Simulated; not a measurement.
# O6H6Y2, r2SCAN: a self-consistent calculation at fixed positions

Program: an electronic-structure code (development build), plane waves with its own PAW datasets. The cell is strained, with displaced atoms. It was generated, and needn't be a real material.

## Input

Lengths are in Å, energies in eV and positions fractional. Keys for the starting density, mixing and convergence are left out.

```yaml
crystal:
  lattice:
    - [6.564972, 0.194599, -0.087526]
    - [-3.113958, 5.171922, 0.052153]
    - [-0.049543, 0.005484, 3.683809]
  atoms:
    - { symbol: O, position: [0.412295, 0.322457, 0.253147] }
    - { symbol: O, position: [0.073778, 0.362035, 0.752949] }
    - { symbol: O, position: [0.695404, 0.083926, 0.237117] }
    - { symbol: O, position: [0.61296, 0.683695, 0.73783] }
    - { symbol: O, position: [0.922197, 0.625997, 0.296851] }
    - { symbol: O, position: [0.312357, 0.920403, 0.744077] }
    - { symbol: H, position: [0.256888, 0.128379, 0.256751] }
    - { symbol: H, position: [0.131433, 0.251893, 0.736467] }
    - { symbol: H, position: [0.842683, 0.131836, 0.252163] }
    - { symbol: H, position: [0.7304, 0.855598, 0.777785] }
    - { symbol: H, position: [0.892369, 0.743967, 0.222571] }
    - { symbol: H, position: [0.131957, 0.876657, 0.763841] }
    - { symbol: "Y", position: [0.311536, 0.664798, 0.248704] }
    - { symbol: "Y", position: [0.67976, 0.34864, 0.764517] }
kpoints:
  mp_grid: { grid: [3, 4, 5], shift: [0.5, 0.0, 0.0] }
magnetization:
  spin_polarized: false
scf:
  occupations: { method: gaussian, width: 0.06 }
  lower_state_search: "off"
hamiltonian:
  pseudopotentials: { kind: paw }
  xc: r2scan
basis:
  ecutwfc: 500
```

## Result

- Free energy: -11238.3044 eV per cell, -802.7360 eV per atom (its zero depends on the PAW datasets)
- Energy extrapolated to zero smearing: -11238.3044 eV per cell
- Valence electrons: 64
- k-points at the start of the run: 31
- Spin: not polarised

Electrons near each atom are the smooth valence density's integral over a sphere (radii in Å: O 0.95, H 0.66, Y 1.40). The spheres may overlap, only waves up to 11 Å⁻¹ are summed, and the values aren't ionic charges.

| Atom | Electrons |
|---|---|
| O 1 | 5.74 |
| O 2 | 5.91 |
| O 3 | 5.99 |
| O 4 | 5.89 |
| O 5 | 5.99 |
| O 6 | 5.78 |
| H 7 | 0.77 |
| H 8 | 1.21 |
| H 9 | 1.38 |
| H 10 | 1.10 |
| H 11 | 1.38 |
| H 12 | 0.81 |
| Y 13 | 8.66 |
| Y 14 | 8.74 |

Long-wave Fourier components of the smooth valence density, as its integral over the cell times exp(-iG·r), in electrons:

| h k l | d, Å | Re | Im |
|---|---|---|---|
| 1 0 0 | 5.724 | -8.08 | 0.83 |
| 1 -1 0 | 5.415 | -8.95 | -1.12 |
| 0 1 0 | 5.262 | -9.48 | 0.03 |
| 0 0 1 | 3.683 | -0.86 | 0.16 |
| 2 -1 0 | 3.277 | -0.08 | 2.11 |
| 1 1 0 | 3.175 | 1.00 | -0.40 |
| 1 0 -1 | 3.127 | 0.94 | 0.06 |
| 1 -1 -1 | 3.081 | -1.46 | -0.06 |
| 1 0 1 | 3.068 | -2.91 | 0.35 |
| 0 1 1 | 3.023 | 3.11 | -1.76 |
| 1 -2 0 | 3.016 | -3.57 | 1.32 |
| 1 -1 1 | 3.011 | 0.55 | 2.41 |
| 0 1 -1 | 3.011 | -1.13 | -1.59 |
| 2 0 0 | 2.862 | -6.84 | -0.54 |

This state isn't known to be the ground state.
